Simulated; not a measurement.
# CdHgO2, a composed functional: a self-consistent calculation at fixed positions

Program: an electronic-structure code (development build), plane waves with its own PAW datasets. The cell matches entry 2002689 of the Crystallography Open Database, at 1.028 times its volume per atom.

## Input

Lengths are in Å, energies in eV and positions fractional. Keys for the starting density, mixing and convergence are left out.

```yaml
crystal:
  lattice:
    - [2.993895, 1.741939, 0.0]
    - [2.993895, -1.741939, 0.0]
    - [0.130403, 0.0, -5.928831]
  atoms:
    - { symbol: Cd, position: [0.0, 0.0, 0.0] }
    - { symbol: Hg, position: [0.5, 0.5, 0.5] }
    - { symbol: O, position: [0.3343, 0.3343, 0.2067] }
    - { symbol: O, position: [0.6657, 0.6657, 0.7933] }
kpoints:
  mp_grid: { grid: [6, 6, 3], shift: [0.0, 0.0, 0.5] }
magnetization:
  spin_polarized: false
scf:
  occupations: { method: fermi_dirac, width: 0.0774 }
  lower_state_search: "off"
hamiltonian:
  pseudopotentials: { kind: paw }
  xc: { exchange: r2scan, correlation: pbe }
basis:
  ecutwfc: 500
```

## Result

- Free energy: -23229.4051 eV per cell, -5807.3513 eV per atom (its zero depends on the PAW datasets)
- Energy extrapolated to zero smearing: -23229.4051 eV per cell
- Valence electrons: 52
- k-points at the start of the run: 34
- Spin: not polarised

Electrons near each atom are the smooth valence density's integral over a sphere (radii in Å: Cd 1.40, Hg 1.40, O 0.95). The spheres may overlap, only waves up to 11 Å⁻¹ are summed, and the values aren't ionic charges.

| Atom | Electrons |
|---|---|
| Cd 1 | 18.61 |
| Hg 2 | 18.70 |
| O 3 | 5.64 |
| O 4 | 5.64 |

Long-wave Fourier components of the smooth valence density, as its integral over the cell times exp(-iG·r), in electrons:

| h k l | d, Å | Re | Im |
|---|---|---|---|
| 0 0 1 | 5.929 | 3.38 | 0.00 |
| 0 1 0 | 3.011 | -3.55 | 0.00 |
| 1 0 0 | 3.011 | -3.55 | 0.00 |
| 1 1 0 | 2.993 | 21.5 | 0.00 |
| 0 0 2 | 2.964 | 18.0 | 0.00 |
| 0 1 1 | 2.697 | 15.8 | 0.00 |
| 1 0 1 | 2.697 | 15.8 | 0.00 |
| 1 1 1 | 2.696 | 7.06 | 0.00 |
| 0 1 -1 | 2.673 | 29.4 | 0.00 |
| 1 0 -1 | 2.673 | 29.4 | 0.00 |
| 1 1 -1 | 2.649 | -6.68 | 0.00 |
| 1 1 2 | 2.130 | 24.7 | 0.00 |
| 0 1 2 | 2.124 | 1.28 | 0.00 |
| 1 0 2 | 2.124 | 1.28 | 0.00 |

This state isn't known to be the ground state.
